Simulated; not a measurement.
# CsFe2As2, PBE: a self-consistent calculation at fixed positions

Program: an electronic-structure code (development build), plane waves with its own PAW datasets. The cell is a known structure type with other elements put in, at an estimated volume. It was generated, and needn't be a real material.

## Input

Lengths are in Å, energies in eV and positions fractional. Keys for the starting density, mixing and convergence are left out.

```yaml
crystal:
  lattice:
    - [0.0, 3.947118, 0.0]
    - [3.947118, 0.0, 0.0]
    - [1.973559, 1.973559, -7.188664]
  atoms:
    - { symbol: Cs, position: [0.0, 0.0, 0.0] }
    - { symbol: Fe, position: [0.75, 0.25, 0.5] }
    - { symbol: Fe, position: [0.25, 0.75, 0.5] }
    - { symbol: As, position: [0.37, 0.37, 0.26] }
    - { symbol: As, position: [0.63, 0.63, 0.74] }
kpoints:
  mp_grid: { grid: [5, 5, 3], shift: [0.0, 0.0, 0.5] }
magnetization:
  spin_polarized: false
scf:
  occupations: { method: fermi_dirac }
  lower_state_search: "off"
hamiltonian:
  pseudopotentials: { kind: paw }
  xc: pbe
basis:
  ecutwfc: 420
```

## Result

- Free energy: -24343.0297 eV per cell, -4868.6059 eV per atom (its zero depends on the PAW datasets)
- Energy extrapolated to zero smearing: -24342.9080 eV per cell
- Valence electrons: 71
- k-points at the start of the run: 24
- Spin: not polarised

Electrons near each atom are the smooth valence density's integral over a sphere (radii in Å: Cs 1.40, Fe 1.40, As 1.40). The spheres may overlap, only waves up to 11 Å⁻¹ are summed, and the values aren't ionic charges.

| Atom | Electrons |
|---|---|
| Cs 1 | 6.75 |
| Fe 2 | 15.38 |
| Fe 3 | 15.38 |
| As 4 | 13.99 |
| As 5 | 13.99 |

Long-wave Fourier components of the smooth valence density, as its integral over the cell times exp(-iG·r), in electrons:

| h k l | d, Å | Re | Im |
|---|---|---|---|
| 0 0 1 | 7.189 | -24.5 | 0.00 |
| 0 1 0 | 3.806 | -11.3 | 0.00 |
| 0 1 1 | 3.806 | -11.3 | 0.00 |
| 1 0 0 | 3.806 | -11.3 | 0.00 |
| 1 0 1 | 3.806 | -11.3 | 0.00 |
| 0 0 2 | 3.594 | 6.81 | 0.00 |
| 0 1 2 | 3.047 | 18.6 | 0.00 |
| 0 1 -1 | 3.047 | 18.6 | 0.00 |
| 1 0 2 | 3.047 | 18.6 | 0.00 |
| 1 0 -1 | 3.047 | 18.6 | 0.00 |
| 1 1 1 | 2.791 | -0.13 | 0.00 |
| 1 -1 0 | 2.791 | -0.13 | 0.00 |
| 1 1 0 | 2.602 | 21.8 | 0.00 |
| 1 1 2 | 2.602 | 21.8 | 0.00 |

This state isn't known to be the ground state.
